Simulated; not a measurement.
# NaScSe2, PBE: a self-consistent calculation at fixed positions

Program: an electronic-structure code (development build), plane waves with its own PAW datasets. The cell matches entry 7062019 of the Crystallography Open Database, at 1.032 times its volume per atom.

## Input

Lengths are in Å, energies in eV and positions fractional. Keys for the starting density, mixing and convergence are left out.

```yaml
crystal:
  lattice:
    - [1.98021, 3.429824, 0.0]
    - [-1.98021, 3.429824, 0.0]
    - [0.0, -2.286546, 6.975447]
  atoms:
    - { symbol: Na, position: [0.0, 0.0, 0.0] }
    - { symbol: Sc, position: [0.5, 0.5, 0.5] }
    - { symbol: Se, position: [0.23958, 0.23958, 0.71874] }
    - { symbol: Se, position: [0.76042, 0.76042, 0.28126] }
kpoints:
  mp_grid: { grid: [5, 5, 3], shift: [0.0, 0.0, 0.0] }
magnetization:
  spin_polarized: false
scf:
  occupations: { method: fermi_dirac }
  lower_state_search: "off"
hamiltonian:
  pseudopotentials: { kind: paw }
  xc: pbe
basis:
  ecutwfc: 420
```

## Result

- Free energy: -14566.7300 eV per cell, -3641.6825 eV per atom (its zero depends on the PAW datasets)
- Energy extrapolated to zero smearing: -14566.7299 eV per cell
- Valence electrons: 52
- k-points at the start of the run: 24
- Spin: not polarised

Electrons near each atom are the smooth valence density's integral over a sphere (radii in Å: Na 1.40, Sc 1.40, Se 1.40). The spheres may overlap, only waves up to 11 Å⁻¹ are summed, and the values aren't ionic charges.

| Atom | Electrons |
|---|---|
| Na 1 | 8.26 |
| Sc 2 | 9.42 |
| Se 3 | 15.11 |
| Se 4 | 15.11 |

Long-wave Fourier components of the smooth valence density, as its integral over the cell times exp(-iG·r), in electrons:

| h k l | d, Å | Re | Im |
|---|---|---|---|
| 0 0 1 | 6.975 | -7.10 | 0.00 |
| 0 0 2 | 3.488 | -8.09 | 0.00 |
| 1 1 -1 | 3.385 | 1.64 | 0.00 |
| 0 1 0 | 3.385 | 1.64 | 0.00 |
| 1 0 0 | 3.385 | 1.64 | 0.00 |
| 1 1 0 | 3.259 | -9.32 | 0.00 |
| 0 1 -1 | 3.259 | -9.32 | 0.00 |
| 1 0 -1 | 3.259 | -9.32 | 0.00 |
| 0 1 1 | 2.868 | 33.0 | 0.00 |
| 1 0 1 | 2.868 | 33.0 | 0.00 |
| 1 1 -2 | 2.868 | 33.0 | 0.00 |
| 1 1 1 | 2.653 | 7.14 | 0.00 |
| 0 1 -2 | 2.653 | 7.14 | 0.00 |
| 1 0 -2 | 2.653 | 7.14 | 0.00 |

This state isn't known to be the ground state.
